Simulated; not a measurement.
# Co2B2Ho, r2SCAN: a self-consistent calculation at fixed positions

Program: an electronic-structure code (development build), plane waves with its own PAW datasets. The cell is a slab in vacuum. It was generated, and needn't be a real material.

## Input

Lengths are in Å, energies in eV and positions fractional. Keys for the starting density, mixing and convergence are left out.

```yaml
crystal:
  lattice:
    - [3.557004, 0.0, 0.0]
    - [1.90222, 4.991867, 0.0]
    - [0.0, 0.0, 13.224813]
  atoms:
    - { symbol: Co, position: [0.281705, 0.532305, 0.011921] }
    - { symbol: Co, position: [0.7054, 0.627312, 0.157669] }
    - { symbol: B, position: [0.26046, 0.430836, 0.180842] }
    - { symbol: B, position: [0.50296, 0.986579, 0.218362] }
    - { symbol: Ho, position: [0.018005, 0.061838, 0.071801] }
kpoints:
  mp_grid: { grid: [5, 4, 1], shift: [0.5, 0.0, 0.0] }
magnetization:
  spin_polarized: false
scf:
  occupations: { method: fermi_dirac }
  lower_state_search: standard
hamiltonian:
  pseudopotentials: { kind: paw }
  xc: r2scan
basis:
  ecutwfc: 500
```

## Result

- Free energy: -21897.3123 eV per cell, -4379.4625 eV per atom (its zero depends on the PAW datasets)
- Energy extrapolated to zero smearing: -21897.0539 eV per cell
- Valence electrons: 61
- k-points at the start of the run: 11
- Spin: not polarised

Electrons near each atom are the smooth valence density's integral over a sphere (radii in Å: Co 1.39, B 1.15, Ho 1.40). The spheres may overlap, only waves up to 11 Å⁻¹ are summed, and the values aren't ionic charges.

| Atom | Electrons |
|---|---|
| Co 1 | 16.30 |
| Co 2 | 16.98 |
| B 3 | 2.59 |
| B 4 | 2.38 |
| Ho 5 | 18.93 |

Long-wave Fourier components of the smooth valence density, as its integral over the cell times exp(-iG·r), in electrons:

| h k l | d, Å | Re | Im |
|---|---|---|---|
| 0 0 1 | 13.225 | 45.8 | -29.6 |
| 0 0 2 | 6.612 | 17.0 | -34.6 |
| 0 1 0 | 4.992 | -9.18 | 6.62 |
| 0 1 1 | 4.670 | -0.74 | 5.39 |
| 0 1 -1 | 4.670 | -12.3 | 0.05 |
| 0 0 3 | 4.408 | 0.29 | -20.0 |
| 0 1 2 | 3.984 | 3.19 | -4.43 |
| 0 1 -2 | 3.984 | -5.83 | -4.82 |
| 1 1 0 | 3.376 | 9.20 | -5.03 |
| 1 0 0 | 3.324 | 6.51 | -3.29 |
| 0 0 4 | 3.306 | 0.97 | -5.96 |
| 0 1 3 | 3.304 | -3.44 | -15.0 |
| 0 1 -3 | 3.304 | 2.75 | 0.32 |
| 1 1 1 | 3.271 | 1.73 | 1.66 |

This state isn't known to be the ground state.
